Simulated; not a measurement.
# Mg6C4, r2SCAN: a self-consistent calculation at fixed positions

Program: an electronic-structure code (development build), plane waves with its own PAW datasets. The cell is a known structure type with other elements put in, at an estimated volume. It was generated, and needn't be a real material.

## Input

Lengths are in Å, energies in eV and positions fractional. Keys for the starting density, mixing and convergence are left out.

```yaml
crystal:
  lattice:
    - [5.313547, 0.0, 0.0]
    - [0.0, 5.313547, 0.0]
    - [0.0, 0.0, 5.313547]
  atoms:
    - { symbol: Mg, position: [0.0, 0.5, 0.5] }
    - { symbol: Mg, position: [0.0, 0.5, 0.0] }
    - { symbol: Mg, position: [0.5, 0.0, 0.5] }
    - { symbol: Mg, position: [0.0, 0.0, 0.5] }
    - { symbol: Mg, position: [0.5, 0.0, 0.0] }
    - { symbol: Mg, position: [0.5, 0.5, 0.0] }
    - { symbol: C, position: [0.25, 0.25, 0.25] }
    - { symbol: C, position: [0.25, 0.75, 0.75] }
    - { symbol: C, position: [0.75, 0.75, 0.25] }
    - { symbol: C, position: [0.75, 0.25, 0.75] }
kpoints:
  mp_grid: { grid: [4, 4, 4], shift: [0.0, 0.0, 0.0] }
magnetization:
  spin_polarized: false
scf:
  occupations: { method: fermi_dirac }
  lower_state_search: "off"
hamiltonian:
  pseudopotentials: { kind: paw }
  xc: r2scan
basis:
  ecutwfc: 500
```

## Result

- Free energy: -12557.4188 eV per cell, -1255.7419 eV per atom (its zero depends on the PAW datasets)
- Energy extrapolated to zero smearing: -12557.3658 eV per cell
- Valence electrons: 76
- k-points at the start of the run: 10
- Spin: not polarised

Electrons near each atom are the smooth valence density's integral over a sphere (radii in Å: Mg 1.40, C 1.06). The spheres may overlap, only waves up to 11 Å⁻¹ are summed, and the values aren't ionic charges.

| Atom | Electrons |
|---|---|
| Mg 1 | 9.32 |
| Mg 2 | 9.32 |
| Mg 3 | 9.32 |
| Mg 4 | 9.32 |
| Mg 5 | 9.32 |
| Mg 6 | 9.32 |
| C 7 | 3.57 |
| C 8 | 3.57 |
| C 9 | 3.57 |
| C 10 | 3.57 |

Long-wave Fourier components of the smooth valence density, as its integral over the cell times exp(-iG·r), in electrons:

| h k l | d, Å | Re | Im |
|---|---|---|---|
| 0 1 1 | 3.757 | -15.6 | 0.00 |
| 0 1 -1 | 3.757 | -15.6 | 0.00 |
| 1 0 1 | 3.757 | -15.6 | 0.00 |
| 1 0 -1 | 3.757 | -15.6 | 0.00 |
| 1 1 0 | 3.757 | -15.6 | 0.00 |
| 1 -1 0 | 3.757 | -15.6 | 0.00 |
| 1 1 1 | 3.068 | 0.00 | 10.1 |
| 1 1 -1 | 3.068 | 0.00 | -10.1 |
| 1 -1 1 | 3.068 | 0.00 | -10.1 |
| 1 -1 -1 | 3.068 | 0.00 | 10.1 |
| 0 0 2 | 2.657 | 32.3 | 0.00 |
| 0 2 0 | 2.657 | 32.3 | 0.00 |
| 2 0 0 | 2.657 | 32.3 | 0.00 |
| 1 1 2 | 2.169 | -11.9 | 0.00 |

This state isn't known to be the ground state.
